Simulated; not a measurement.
# BaTiO3, r2SCAN0: a self-consistent calculation at fixed positions

Program: an electronic-structure code (development build), plane waves with its own PAW datasets. The cell matches entry 9014645 of the Crystallography Open Database, at 1.013 times its volume per atom.

## Input

Lengths are in Å, energies in eV and positions fractional. Keys for the starting density, mixing and convergence are left out.

```yaml
crystal:
  lattice:
    - [-4.00235102, 0.0, 0.0]
    - [0.0, -2.84889464, 2.85717953]
    - [0.0, 2.84889464, 2.85717953]
  atoms:
    - { symbol: Ba, position: [0.0, 0.0, 0.0] }
    - { symbol: Ti, position: [0.5, 0.5124, 0.5124], spin: 1.0 }
    - { symbol: O, position: [0.0, 0.4874, 0.4874] }
    - { symbol: O, position: [0.5, 0.99184, 0.50524] }
    - { symbol: O, position: [0.5, 0.50524, 0.99184] }
kpoints:
  mp_grid: { grid: [3, 3, 3], shift: [0, 0, 0] }
magnetization:
  spin_polarized: true
scf:
  occupations: { method: cold, width: 0.0264 }
hamiltonian:
  pseudopotentials: { kind: paw }
  xc: r2scan0
basis:
  ecutwfc: 500
```

## Result

The hybrid ran on the mesh above. Its free energy and density were then corrected to a 5×5×5 mesh, by adding the change that an r2SCAN run showed between the two meshes.

- Free energy: -10181.3701 eV per cell, -2036.2740 eV per atom (its zero depends on the PAW datasets)
- Valence electrons: 40
- k-points at the start of the run: 8
- Spin: collinear, with every site's spin moment under 0.01 μB

Electrons near each atom are the smooth valence density's integral over a sphere (radii in Å: Ba 1.40, Ti 1.40, O 0.95). The spheres may overlap, only waves up to 11 Å⁻¹ are summed, and the values aren't ionic charges.

| Atom | Electrons |
|---|---|
| Ba 1 | 7.41 |
| Ti 2 | 11.51 |
| O 3 | 5.76 |
| O 4 | 5.76 |
| O 5 | 5.76 |

Long-wave Fourier components of the smooth valence density, as its integral over the cell times exp(-iG·r), in electrons:

| h k l | d, Å | Re | Im |
|---|---|---|---|
| 0 0 1 | 4.035 | -8.44 | 0.71 |
| 0 1 0 | 4.035 | -8.44 | 0.71 |
| 1 0 0 | 4.002 | -8.47 | 0.00 |
| 0 1 1 | 2.857 | 5.32 | -0.55 |
| 0 1 -1 | 2.849 | 5.46 | 0.00 |
| 1 0 1 | 2.841 | 5.40 | -1.26 |
| 1 0 -1 | 2.841 | 5.40 | 1.26 |
| 1 1 0 | 2.841 | 5.40 | -1.26 |
| 1 -1 0 | 2.841 | 5.40 | 1.26 |
| 1 1 1 | 2.325 | 7.30 | 1.62 |
| 1 -1 -1 | 2.325 | 7.30 | -1.62 |
| 1 1 -1 | 2.321 | 7.23 | 0.00 |
| 1 -1 1 | 2.321 | 7.23 | 0.00 |
| 0 0 2 | 2.017 | 14.9 | -0.12 |

This state isn't known to be the ground state. A hybrid can settle in a wrong state on a partly filled d or f shell, so these values are doubtful.
